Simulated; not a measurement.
# SnS4Cu2Hg, PBE: a self-consistent calculation at fixed positions

Program: an electronic-structure code (development build), plane waves with its own PAW datasets. The cell is a known structure type with other elements put in, at an estimated volume. It was generated, and needn't be a real material.

## Input

Lengths are in Å, energies in eV and positions fractional. Keys for the starting density, mixing and convergence are left out.

```yaml
crystal:
  lattice:
    - [0.0, 5.589288, 0.0]
    - [5.589288, 0.0, 0.0]
    - [2.794644, 2.794644, -5.474362]
  atoms:
    - { symbol: Sn, position: [0.5, 0.5, 0.0] }
    - { symbol: S, position: [0.3973, 0.3973, 0.7236] }
    - { symbol: S, position: [0.6027, 0.1209, 0.2764] }
    - { symbol: S, position: [0.8791, 0.8791, 0.7236] }
    - { symbol: S, position: [0.1209, 0.6027, 0.2764] }
    - { symbol: Cu, position: [0.75, 0.25, 0.5] }
    - { symbol: Cu, position: [0.25, 0.75, 0.5] }
    - { symbol: Hg, position: [0.0, 0.0, 0.0] }
kpoints:
  mp_grid: { grid: [4, 4, 4], shift: [0.0, 0.0, 0.0] }
magnetization:
  spin_polarized: false
scf:
  occupations: { method: fermi_dirac }
  lower_state_search: "off"
hamiltonian:
  pseudopotentials: { kind: paw }
  xc: pbe
basis:
  ecutwfc: 420
```

## Result

- Free energy: -36698.5923 eV per cell, -4587.3240 eV per atom (its zero depends on the PAW datasets)
- Energy extrapolated to zero smearing: -36698.5848 eV per cell
- Valence electrons: 96
- k-points at the start of the run: 13
- Spin: not polarised

Electrons near each atom are the smooth valence density's integral over a sphere (radii in Å: Sn 1.40, S 1.32, Cu 1.40, Hg 1.40). The spheres may overlap, only waves up to 11 Å⁻¹ are summed, and the values aren't ionic charges.

| Atom | Electrons |
|---|---|
| Sn 1 | 12.32 |
| S 2 | 5.41 |
| S 3 | 5.41 |
| S 4 | 5.41 |
| S 5 | 5.41 |
| Cu 6 | 18.68 |
| Cu 7 | 18.68 |
| Hg 8 | 18.58 |

Long-wave Fourier components of the smooth valence density, as its integral over the cell times exp(-iG·r), in electrons:

| h k l | d, Å | Re | Im |
|---|---|---|---|
| 0 0 1 | 5.474 | -9.32 | 0.00 |
| 0 1 0 | 4.978 | 4.89 | 0.00 |
| 0 1 1 | 4.978 | 4.89 | 0.00 |
| 1 0 0 | 4.978 | 4.89 | 0.00 |
| 1 0 1 | 4.978 | 4.89 | 0.00 |
| 1 1 1 | 3.952 | -7.48 | 0.00 |
| 1 -1 0 | 3.952 | -7.48 | 0.00 |
| 1 1 0 | 3.204 | 51.6 | 11.5 |
| 1 1 2 | 3.204 | 51.6 | -11.5 |
| 1 -1 1 | 3.204 | 51.6 | 11.5 |
| 1 -1 -1 | 3.204 | 51.6 | -11.5 |
| 0 1 2 | 3.056 | 5.05 | 0.00 |
| 0 1 -1 | 3.056 | 5.05 | 0.00 |
| 1 0 2 | 3.056 | 5.05 | 0.00 |

This state isn't known to be the ground state.
